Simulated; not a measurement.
# Ba4I4F4Sb, PBE: a self-consistent calculation at fixed positions

Program: an electronic-structure code (development build), plane waves with its own PAW datasets. The cell is a crystal's, with a point defect. It was generated, and needn't be a real material.

## Input

Lengths are in Å, energies in eV and positions fractional. Keys for the starting density, mixing and convergence are left out.

```yaml
crystal:
  lattice:
    - [4.778159, -0.051754, -8.195036]
    - [-0.002377, 4.783228, 0.028862]
    - [4.803852, 0.046999, 8.210054]
  atoms:
    - { symbol: Ba, position: [0.038004, 0.23583, 0.192094] }
    - { symbol: Ba, position: [0.531506, 0.202801, 0.728485] }
    - { symbol: Ba, position: [0.467715, 0.784588, 0.302736] }
    - { symbol: Ba, position: [0.994335, 0.745412, 0.815888] }
    - { symbol: I, position: [0.307425, 0.254416, 0.965437] }
    - { symbol: I, position: [0.802816, 0.268668, 0.465274] }
    - { symbol: I, position: [0.225395, 0.799488, 0.571782] }
    - { symbol: I, position: [0.655386, 0.74966, 0.029839] }
    - { symbol: F, position: [0.354726, 0.274507, 0.368517] }
    - { symbol: F, position: [0.920521, 0.310911, 0.88562] }
    - { symbol: F, position: [0.138478, 0.73804, 0.114518] }
    - { symbol: F, position: [0.646859, 0.689993, 0.644977] }
    - { symbol: Sb, position: [0.872062, 0.777842, 0.375862] }
kpoints:
  mp_grid: { grid: [2, 4, 2], shift: [0.5, 0.0, 0.5] }
magnetization:
  spin_polarized: false
scf:
  occupations: { method: fermi_dirac }
  lower_state_search: "off"
hamiltonian:
  pseudopotentials: { kind: paw }
  xc: pbe
basis:
  ecutwfc: 420
```

## Result

- Free energy: -63584.9571 eV per cell, -4891.1505 eV per atom (its zero depends on the PAW datasets)
- Energy extrapolated to zero smearing: -63584.8842 eV per cell
- Valence electrons: 151
- k-points at the start of the run: 8
- Spin: not polarised

Electrons near each atom are the smooth valence density's integral over a sphere (radii in Å: Ba 1.40, I 1.40, F 0.96, Sb 1.40). The spheres may overlap, only waves up to 11 Å⁻¹ are summed, and the values aren't ionic charges.

| Atom | Electrons |
|---|---|
| Ba 1 | 7.33 |
| Ba 2 | 7.33 |
| Ba 3 | 7.32 |
| Ba 4 | 7.39 |
| I 5 | 15.16 |
| I 6 | 15.20 |
| I 7 | 15.18 |
| I 8 | 15.17 |
| F 9 | 6.67 |
| F 10 | 6.70 |
| F 11 | 6.70 |
| F 12 | 6.66 |
| Sb 13 | 13.32 |

Long-wave Fourier components of the smooth valence density, as its integral over the cell times exp(-iG·r), in electrons:

| h k l | d, Å | Re | Im |
|---|---|---|---|
| 0 0 1 | 8.285 | -4.53 | -5.13 |
| 1 0 0 | 8.263 | 4.89 | 3.87 |
| 1 0 -1 | 8.202 | -8.24 | -4.78 |
| 1 0 1 | 4.791 | -1.94 | -14.1 |
| 0 1 0 | 4.783 | 1.45 | 11.7 |
| 1 0 -2 | 4.756 | 11.4 | -7.12 |
| 2 0 -1 | 4.743 | 2.27 | -18.3 |
| 1 -1 -1 | 4.154 | 13.2 | 19.1 |
| 1 -1 0 | 4.152 | 6.88 | -7.45 |
| 0 1 1 | 4.152 | -0.71 | -8.22 |
| 0 0 2 | 4.143 | 25.3 | 9.64 |
| 0 1 -1 | 4.133 | -7.97 | -4.30 |
| 2 0 0 | 4.131 | -17.7 | 8.68 |
| 1 1 0 | 4.127 | -9.13 | -3.51 |

This state isn't known to be the ground state.
